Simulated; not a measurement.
# Zn2F4, r2SCANh: a self-consistent calculation at fixed positions

Program: an electronic-structure code (development build), plane waves with its own PAW datasets. The cell matches entry 9007539 of the Crystallography Open Database, at 1.044 times its volume per atom.

## Input

Lengths are in Å, energies in eV and positions fractional. Keys for the starting density, mixing and convergence are left out.

```yaml
crystal:
  lattice:
    - [4.772985, 0.0, 0.0]
    - [0.0, 4.772985, 0.0]
    - [0.0, 0.0, 3.179217]
  atoms:
    - { symbol: Zn, position: [0.0, 0.0, 0.0] }
    - { symbol: Zn, position: [0.5, 0.5, 0.5] }
    - { symbol: F, position: [0.3024, 0.3024, 0.0] }
    - { symbol: F, position: [0.1976, 0.8024, 0.5] }
    - { symbol: F, position: [0.6976, 0.6976, 0.0] }
    - { symbol: F, position: [0.8024, 0.1976, 0.5] }
kpoints:
  mp_grid: { grid: [2, 2, 3], shift: [0, 0, 0] }
magnetization:
  spin_polarized: false
scf:
  occupations: { method: fermi_dirac }
hamiltonian:
  pseudopotentials: { kind: paw }
  xc: r2scanh
basis:
  ecutwfc: 500
```

## Result

The hybrid ran on the mesh above. Its free energy and density were then corrected to a 4×4×6 mesh, by adding the change that an r2SCAN run showed between the two meshes.

- Free energy: -9892.5072 eV per cell, -1648.7512 eV per atom (its zero depends on the PAW datasets)
- Valence electrons: 52
- k-points at the start of the run: 6
- Spin: not polarised

Electrons near each atom are the smooth valence density's integral over a sphere (radii in Å: Zn 1.40, F 0.96). The spheres may overlap, only waves up to 11 Å⁻¹ are summed, and the values aren't ionic charges.

| Atom | Electrons |
|---|---|
| Zn 1 | 11.38 |
| Zn 2 | 11.38 |
| F 3 | 6.77 |
| F 4 | 6.77 |
| F 5 | 6.77 |
| F 6 | 6.77 |

Long-wave Fourier components of the smooth valence density, as its integral over the cell times exp(-iG·r), in electrons:

| h k l | d, Å | Re | Im |
|---|---|---|---|
| 1 1 0 | 3.375 | 20.0 | 0.00 |
| 1 -1 0 | 3.375 | 20.0 | 0.00 |
| 0 1 1 | 2.646 | 9.08 | 0.00 |
| 0 1 -1 | 2.646 | 9.08 | 0.00 |
| 1 0 1 | 2.646 | 9.08 | 0.00 |
| 1 0 -1 | 2.646 | 9.08 | 0.00 |
| 0 2 0 | 2.386 | -0.14 | 0.00 |
| 2 0 0 | 2.386 | -0.14 | 0.00 |
| 1 1 1 | 2.314 | -16.6 | 0.00 |
| 1 1 -1 | 2.314 | -16.6 | 0.00 |
| 1 -1 1 | 2.314 | 16.6 | 0.00 |
| 1 -1 -1 | 2.314 | 16.6 | 0.00 |
| 1 2 0 | 2.135 | 9.95 | 0.00 |
| 1 -2 0 | 2.135 | -9.95 | 0.00 |

This state isn't known to be the ground state.
